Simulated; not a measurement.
# Ag4Er2In2, PBE +U: a self-consistent calculation at fixed positions

Program: an electronic-structure code (development build), plane waves with its own PAW datasets. The cell is strained, with displaced atoms. It was generated, and needn't be a real material.

## Input

Lengths are in Å, energies in eV and positions fractional. Keys for the starting density, mixing and convergence are left out.

```yaml
crystal:
  lattice:
    - [-3.420236, 6.795663, 3.314572]
    - [3.438681, -0.03584, 3.404697]
    - [3.379957, 3.36625, 0.022884]
  atoms:
    - { symbol: Ag, position: [0.131556, 0.418876, 0.200109] }
    - { symbol: Ag, position: [0.626393, 0.866222, 0.253307] }
    - { symbol: Ag, position: [0.379309, 0.098923, 0.794752] }
    - { symbol: Ag, position: [0.890975, 0.628834, 0.714068] }
    - { symbol: Er, position: [0.021029, 0.045247, 0.938408] }
    - { symbol: Er, position: [0.505403, 0.523775, 0.959633] }
    - { symbol: In, position: [0.259805, 0.795649, 0.495056] }
    - { symbol: In, position: [0.735754, 0.315448, 0.415462] }
kpoints:
  mp_grid: { grid: [3, 5, 5], shift: [0.0, 0.5, 0.5] }
magnetization:
  spin_polarized: true
scf:
  occupations: { method: fermi_dirac, width: 0.0125 }
hamiltonian:
  pseudopotentials: { kind: paw }
  xc: pbe
  hubbard:
    projectors: all-electron-ortho-atomic
    sites: [{ species: Er, l: f, u_eff: 7.48 }]
basis:
  ecutwfc: 420
```

## Result

- Free energy: -65732.3956 eV per cell, -8216.5495 eV per atom (its zero depends on the PAW datasets)
- Energy extrapolated to zero smearing: -65732.3949 eV per cell
- Valence electrons: 146
- k-points at the start of the run: 38
- Spin: collinear
- Total spin moment of the cell: about 6.2 μB

Electrons near each atom are the smooth valence density's integral over a sphere (radii in Å: Ag 1.40, Er 1.40, In 1.40). The spheres may overlap, only waves up to 11 Å⁻¹ are summed, and the values aren't ionic charges. The spin moments are the program's own, from other spheres that don't overlap.

| Atom | Electrons | Spin moment, μB |
|---|---|---|
| Ag 1 | 18.24 | 0.00 |
| Ag 2 | 18.26 | 0.00 |
| Ag 3 | 18.29 | 0.00 |
| Ag 4 | 18.20 | 0.00 |
| Er 5 | 19.91 | 3.04 |
| Er 6 | 19.96 | 3.04 |
| In 7 | 11.64 | 0.00 |
| In 8 | 11.61 | 0.00 |

Long-wave Fourier components of the smooth valence density, as its integral over the cell times exp(-iG·r), in electrons:

| h k l | d, Å | Re | Im |
|---|---|---|---|
| 1 0 0 | 7.794 | -1.51 | -3.38 |
| 0 1 0 | 4.105 | -2.88 | 4.18 |
| 0 1 1 | 4.104 | -0.06 | -3.08 |
| 1 0 1 | 4.072 | 4.21 | -4.59 |
| 1 -1 0 | 3.967 | 9.51 | -2.19 |
| 1 1 1 | 3.911 | 14.5 | 1.87 |
| 2 0 0 | 3.897 | 16.7 | -6.25 |
| 0 0 1 | 3.876 | 19.3 | 5.26 |
| 1 -1 -1 | 3.404 | -7.17 | 0.13 |
| 2 0 1 | 3.391 | -8.46 | 11.0 |
| 1 1 0 | 3.370 | -8.71 | -11.1 |
| 2 -1 0 | 3.151 | 0.99 | 2.90 |
| 2 1 1 | 3.097 | 7.26 | -2.25 |
| 1 0 -1 | 3.075 | -6.60 | -11.2 |

This state isn't known to be the ground state. An open f shell has many self-consistent states, and a run often ends in a higher one.
